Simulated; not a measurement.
# S16Ga4In4Cd4, a composed functional: a self-consistent calculation at fixed positions

Program: an electronic-structure code (development build), plane waves with its own PAW datasets. The cell is a crystal's, with a point defect. It was generated, and needn't be a real material.

## Input

Lengths are in Å, energies in eV and positions fractional. Keys for the starting density, mixing and convergence are left out.

```yaml
crystal:
  lattice:
    - [5.770751, 3.389554, -0.082402]
    - [-3.843987, 6.7736, -0.079667]
    - [-0.06918, -0.189443, 12.544783]
  atoms:
    - { symbol: S, position: [0.997158, 0.00067, 0.345274] }
    - { symbol: S, position: [0.000935, 0.503824, 0.340028] }
    - { symbol: S, position: [0.491369, 0.255449, 0.34093] }
    - { symbol: S, position: [0.503072, 0.752983, 0.343406] }
    - { symbol: S, position: [0.169491, 0.255586, 0.10319] }
    - { symbol: S, position: [0.163915, 0.749868, 0.102421] }
    - { symbol: S, position: [0.666574, 0.996583, 0.101169] }
    - { symbol: S, position: [0.663786, 0.497621, 0.106079] }
    - { symbol: Ga, position: [0.165782, 0.259131, 0.287112] }
    - { symbol: Ga, position: [0.161551, 0.745838, 0.285781] }
    - { symbol: Ga, position: [0.668519, 0.003548, 0.290197] }
    - { symbol: Ga, position: [0.663766, 0.496997, 0.29101] }
    - { symbol: In, position: [0.170364, 0.250482, 0.803623] }
    - { symbol: Cd, position: [0.168079, 0.747482, 0.804134] }
    - { symbol: In, position: [0.672772, 0.007884, 0.807941] }
    - { symbol: In, position: [0.66556, 0.501511, 0.80297] }
    - { symbol: Cd, position: [0.998944, 0.004493, 0.538181] }
    - { symbol: Cd, position: [0.998819, 0.503328, 0.539467] }
    - { symbol: In, position: [0.507877, 0.237448, 0.536265] }
    - { symbol: Cd, position: [0.496942, 0.751666, 0.534813] }
    - { symbol: S, position: [0.338879, 0.501341, 0.922961] }
    - { symbol: S, position: [0.327363, 0.004066, 0.920804] }
    - { symbol: S, position: [0.833268, 0.252432, 0.922745] }
    - { symbol: S, position: [0.830998, 0.751537, 0.920373] }
    - { symbol: S, position: [0.168039, 0.255004, 0.606521] }
    - { symbol: S, position: [0.158623, 0.742765, 0.610874] }
    - { symbol: S, position: [0.662068, 0.998375, 0.608129] }
    - { symbol: S, position: [0.667536, 0.498229, 0.61414] }
kpoints:
  mp_grid: { grid: [3, 3, 2], shift: [0.5, 0.0, 0.0] }
magnetization:
  spin_polarized: false
scf:
  occupations: { method: gaussian, width: 0.0585 }
  lower_state_search: "off"
hamiltonian:
  pseudopotentials: { kind: paw }
  xc: { exchange: r2scan, correlation: pbe }
basis:
  ecutwfc: 500
```

## Result

- Free energy: -85176.1450 eV per cell, -3042.0052 eV per atom (its zero depends on the PAW datasets)
- Energy extrapolated to zero smearing: -85176.1303 eV per cell
- Valence electrons: 280
- k-points at the start of the run: 10
- Spin: not polarised

Electrons near each atom are the smooth valence density's integral over a sphere (radii in Å: S 1.32, Ga 1.40, In 1.40, Cd 1.40). The spheres may overlap, only waves up to 11 Å⁻¹ are summed, and the values aren't ionic charges.

| Atom | Electrons |
|---|---|
| S 1 | 5.50 |
| S 2 | 5.53 |
| S 3 | 5.53 |
| S 4 | 5.50 |
| S 5 | 5.07 |
| S 6 | 5.07 |
| S 7 | 5.04 |
| S 8 | 5.07 |
| Ga 9 | 12.21 |
| Ga 10 | 12.15 |
| Ga 11 | 12.13 |
| Ga 12 | 12.19 |
| In 13 | 11.33 |
| Cd 14 | 18.68 |
| In 15 | 11.34 |
| In 16 | 11.38 |
| Cd 17 | 18.95 |
| Cd 18 | 19.02 |
| In 19 | 11.66 |
| Cd 20 | 18.95 |
| S 21 | 5.11 |
| S 22 | 5.12 |
| S 23 | 5.11 |
| S 24 | 5.12 |
| S 25 | 5.60 |
| S 26 | 5.60 |
| S 27 | 5.64 |
| S 28 | 5.58 |

Long-wave Fourier components of the smooth valence density, as its integral over the cell times exp(-iG·r), in electrons:

| h k l | d, Å | Re | Im |
|---|---|---|---|
| 0 0 1 | 12.540 | -52.8 | 13.1 |
| 0 1 0 | 7.786 | -0.95 | 12.9 |
| 1 0 0 | 6.690 | 10.6 | -5.51 |
| 0 1 -1 | 6.676 | 7.36 | -5.04 |
| 0 1 1 | 6.556 | -8.55 | -3.75 |
| 0 0 2 | 6.270 | -10.4 | 20.2 |
| 1 0 -1 | 5.963 | -11.0 | -7.84 |
| 1 0 1 | 5.844 | -0.10 | 2.42 |
| 1 1 0 | 5.111 | 5.69 | -0.55 |
| 1 -1 0 | 5.038 | -7.45 | 4.12 |
| 0 1 -2 | 4.933 | 4.15 | 0.89 |
| 0 1 2 | 4.836 | 2.01 | 1.57 |
| 1 1 -1 | 4.787 | 3.44 | 1.78 |
| 1 -1 -1 | 4.684 | -2.64 | -1.99 |

This state isn't known to be the ground state.
